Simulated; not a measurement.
# O4Se4TiGd4, r2SCAN: a self-consistent calculation at fixed positions

Program: an electronic-structure code (development build), plane waves with its own PAW datasets. The cell is strained, with displaced atoms. It was generated, and needn't be a real material.

## Input

Lengths are in Å, energies in eV and positions fractional. Keys for the starting density, mixing and convergence are left out.

```yaml
crystal:
  lattice:
    - [0.020526, 3.808178, 0.024272]
    - [8.015416, -1.861009, -0.139293]
    - [-3.330148, 1.830133, -8.587549]
  atoms:
    - { symbol: O, position: [0.309478, 0.037644, 0.410923] }
    - { symbol: O, position: [0.69217, 0.954169, 0.590168] }
    - { symbol: Se, position: [0.628965, 0.241462, 0.994367] }
    - { symbol: Se, position: [0.374381, 0.764422, 0.016316] }
    - { symbol: Se, position: [0.119585, 0.614432, 0.366205] }
    - { symbol: Se, position: [0.859943, 0.39749, 0.634326] }
    - { symbol: Ti, position: [0.001445, 0.007041, 0.997515] }
    - { symbol: Gd, position: [0.461055, 0.280189, 0.333783] }
    - { symbol: Gd, position: [0.506609, 0.722417, 0.66602] }
    - { symbol: O, position: [0.95888, 0.108601, 0.206065] }
    - { symbol: O, position: [0.064985, 0.888817, 0.779345] }
    - { symbol: Gd, position: [0.785724, 0.873903, 0.314463] }
    - { symbol: Gd, position: [0.220903, 0.120963, 0.667098] }
kpoints:
  mp_grid: { grid: [5, 3, 2], shift: [0.0, 0.5, 0.5] }
magnetization:
  spin_polarized: false
scf:
  occupations: { method: fermi_dirac, width: 0.0288 }
  lower_state_search: standard
hamiltonian:
  pseudopotentials: { kind: paw }
  xc: r2scan
basis:
  ecutwfc: 500
```

## Result

- Free energy: -64068.0925 eV per cell, -4928.3148 eV per atom (its zero depends on the PAW datasets)
- Energy extrapolated to zero smearing: -64068.0538 eV per cell
- Valence electrons: 172
- k-points at the start of the run: 15
- Spin: not polarised

Electrons near each atom are the smooth valence density's integral over a sphere (radii in Å: O 0.95, Se 1.40, Ti 1.40, Gd 1.40). The spheres may overlap, only waves up to 11 Å⁻¹ are summed, and the values aren't ionic charges.

| Atom | Electrons |
|---|---|
| O 1 | 5.75 |
| O 2 | 5.74 |
| Se 3 | 15.04 |
| Se 4 | 15.03 |
| Se 5 | 15.07 |
| Se 6 | 15.07 |
| Ti 7 | 11.39 |
| Gd 8 | 15.75 |
| Gd 9 | 15.81 |
| O 10 | 5.79 |
| O 11 | 5.76 |
| Gd 12 | 15.78 |
| Gd 13 | 15.83 |

Long-wave Fourier components of the smooth valence density, as its integral over the cell times exp(-iG·r), in electrons:

| h k l | d, Å | Re | Im |
|---|---|---|---|
| 0 0 1 | 8.651 | -17.4 | -1.51 |
| 0 1 0 | 7.527 | 27.0 | 1.16 |
| 0 1 -1 | 7.010 | 13.2 | -0.28 |
| 0 1 1 | 4.899 | 12.2 | -1.22 |
| 0 1 -2 | 4.482 | 6.84 | -1.14 |
| 0 0 2 | 4.325 | -1.88 | -4.24 |
| 0 2 -1 | 3.996 | -15.1 | -1.99 |
| 0 2 0 | 3.764 | -22.8 | 0.69 |
| 1 0 0 | 3.689 | -5.30 | -2.06 |
| 1 -1 1 | 3.660 | -6.31 | -0.01 |
| 1 -1 0 | 3.554 | -3.07 | -2.64 |
| 1 0 1 | 3.545 | -3.25 | 0.80 |
| 0 2 -2 | 3.505 | -1.50 | -2.11 |
| 0 1 2 | 3.289 | -3.89 | -3.95 |

This state isn't known to be the ground state.
